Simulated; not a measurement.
# Bi2IO4Lu, a composed functional: a self-consistent calculation at fixed positions

Program: an electronic-structure code (development build), plane waves with its own PAW datasets. The cell is strained, with displaced atoms. It was generated, and needn't be a real material.

## Input

Lengths are in Å, energies in eV and positions fractional. Keys for the starting density, mixing and convergence are left out.

```yaml
crystal:
  lattice:
    - [3.932285, 0.027237, 0.028086]
    - [0.027237, 3.916382, 0.020033]
    - [0.069241, 0.049387, 9.760573]
  atoms:
    - { symbol: Bi, position: [0.492406, 0.502509, 0.74137] }
    - { symbol: Bi, position: [0.502455, 0.467676, 0.261126] }
    - { symbol: I, position: [0.99928, 0.97929, 0.493342] }
    - { symbol: O, position: [0.538039, 0.991192, 0.856109] }
    - { symbol: O, position: [0.040134, 0.507231, 0.865159] }
    - { symbol: O, position: [0.492414, 0.021746, 0.13697] }
    - { symbol: O, position: [0.009458, 0.486966, 0.140531] }
    - { symbol: Lu, position: [0.987501, 0.988864, 0.000715] }
kpoints:
  mp_grid: { grid: [5, 5, 2], shift: [0.5, 0.5, 0.5] }
magnetization:
  spin_polarized: false
scf:
  occupations: { method: fermi_dirac }
  lower_state_search: "off"
hamiltonian:
  pseudopotentials: { kind: paw }
  xc:
    exchange: { pbe: { weight: 1.0, kappa: 0.65, mu: 0.1924 } }
    correlation: pbesol
basis:
  ecutwfc: 420
```

## Result

- Free energy: -49189.6717 eV per cell, -6148.7090 eV per atom (its zero depends on the PAW datasets)
- Energy extrapolated to zero smearing: -49189.6717 eV per cell
- Valence electrons: 96
- k-points at the start of the run: 25
- Spin: not polarised

Electrons near each atom are the smooth valence density's integral over a sphere (radii in Å: Bi 1.40, I 1.40, O 0.95, Lu 1.40). The spheres may overlap, only waves up to 11 Å⁻¹ are summed, and the values aren't ionic charges.

| Atom | Electrons |
|---|---|
| Bi 1 | 12.71 |
| Bi 2 | 12.70 |
| I 3 | 15.12 |
| O 4 | 5.66 |
| O 5 | 5.66 |
| O 6 | 5.66 |
| O 7 | 5.65 |
| Lu 8 | 22.87 |

Long-wave Fourier components of the smooth valence density, as its integral over the cell times exp(-iG·r), in electrons:

| h k l | d, Å | Re | Im |
|---|---|---|---|
| 0 0 1 | 9.759 | 21.1 | -0.75 |
| 0 0 2 | 4.880 | 8.60 | 1.27 |
| 1 0 0 | 3.932 | 12.2 | 0.67 |
| 0 1 0 | 3.916 | 12.2 | 0.54 |
| 1 0 1 | 3.665 | 8.72 | 0.15 |
| 0 1 1 | 3.647 | 5.24 | -0.95 |
| 1 0 -1 | 3.629 | 8.40 | 1.81 |
| 0 1 -1 | 3.622 | 11.5 | 0.02 |
| 0 0 3 | 3.253 | -6.04 | -1.79 |
| 1 0 2 | 3.083 | 43.6 | 2.17 |
| 0 1 2 | 3.069 | 41.7 | 4.44 |
| 1 0 -2 | 3.041 | 44.0 | 1.00 |
| 0 1 -2 | 3.039 | 44.0 | 3.68 |
| 1 1 0 | 2.794 | 23.1 | 7.63 |

This state isn't known to be the ground state.
